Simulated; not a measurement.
# AgMgS, a composed functional: a self-consistent calculation at fixed positions

Program: an electronic-structure code (development build), plane waves with its own PAW datasets. The cell is a known structure type with other elements put in, then strained and with its atoms displaced. It was generated, and needn't be a real material.

## Input

Lengths are in Å, energies in eV and positions fractional. Keys for the starting density, mixing and convergence are left out.

```yaml
crystal:
  lattice:
    - [0.007792, 3.095582, 3.09809]
    - [3.111214, 0.002756, 3.103126]
    - [3.107556, 3.096959, 0.006415]
  atoms:
    - { symbol: Ag, position: [0.23693, 0.248355, 0.27852] }
    - { symbol: Mg, position: [0.010214, 0.966418, 0.034265] }
    - { symbol: S, position: [0.516277, 0.494815, 0.488702] }
kpoints:
  mp_grid: { grid: [3, 3, 3], shift: [0, 0, 0] }
magnetization:
  spin_polarized: false
scf:
  occupations: { method: fermi_dirac }
hamiltonian:
  pseudopotentials: { kind: paw }
  xc:
    exchange: hjs_pbesol
    correlation: pbesol
    exx: { coeff: 0.3, omega: 0.151 }
basis:
  ecutwfc: 420
```

## Result

The hybrid ran on the mesh above. Its free energy and density were then corrected to a 5×5×5 mesh, by adding the change that a PBEsol run showed between the two meshes.

- Free energy: -10357.1825 eV per cell, -3452.3942 eV per atom (its zero depends on the PAW datasets)
- Valence electrons: 35
- k-points at the start of the run: 14
- Spin: not polarised

Electrons near each atom are the smooth valence density's integral over a sphere (radii in Å: Ag 1.40, Mg 1.40, S 1.32). The spheres may overlap, only waves up to 11 Å⁻¹ are summed, and the values aren't ionic charges.

| Atom | Electrons |
|---|---|
| Ag 1 | 18.20 |
| Mg 2 | 8.90 |
| S 3 | 5.23 |

Long-wave Fourier components of the smooth valence density, as its integral over the cell times exp(-iG·r), in electrons:

| h k l | d, Å | Re | Im |
|---|---|---|---|
| 1 1 1 | 3.585 | 5.40 | 13.5 |
| 0 1 0 | 3.581 | 4.16 | -12.6 |
| 0 0 1 | 3.575 | 1.52 | -15.7 |
| 1 0 0 | 3.573 | 5.35 | -14.2 |
| 0 1 1 | 3.106 | -2.89 | 2.44 |
| 1 1 0 | 3.097 | -3.08 | -0.34 |
| 1 0 1 | 3.095 | -3.27 | -0.81 |
| 1 2 1 | 2.197 | 16.5 | 0.18 |
| 1 1 2 | 2.194 | 16.0 | -4.10 |
| 1 -1 0 | 2.191 | 16.3 | -1.12 |
| 2 1 1 | 2.190 | 16.5 | -0.96 |
| 1 0 -1 | 2.189 | 16.2 | 3.16 |
| 0 1 -1 | 2.189 | 15.9 | 4.24 |
| 1 2 2 | 1.874 | 3.04 | -7.78 |

This state isn't known to be the ground state.
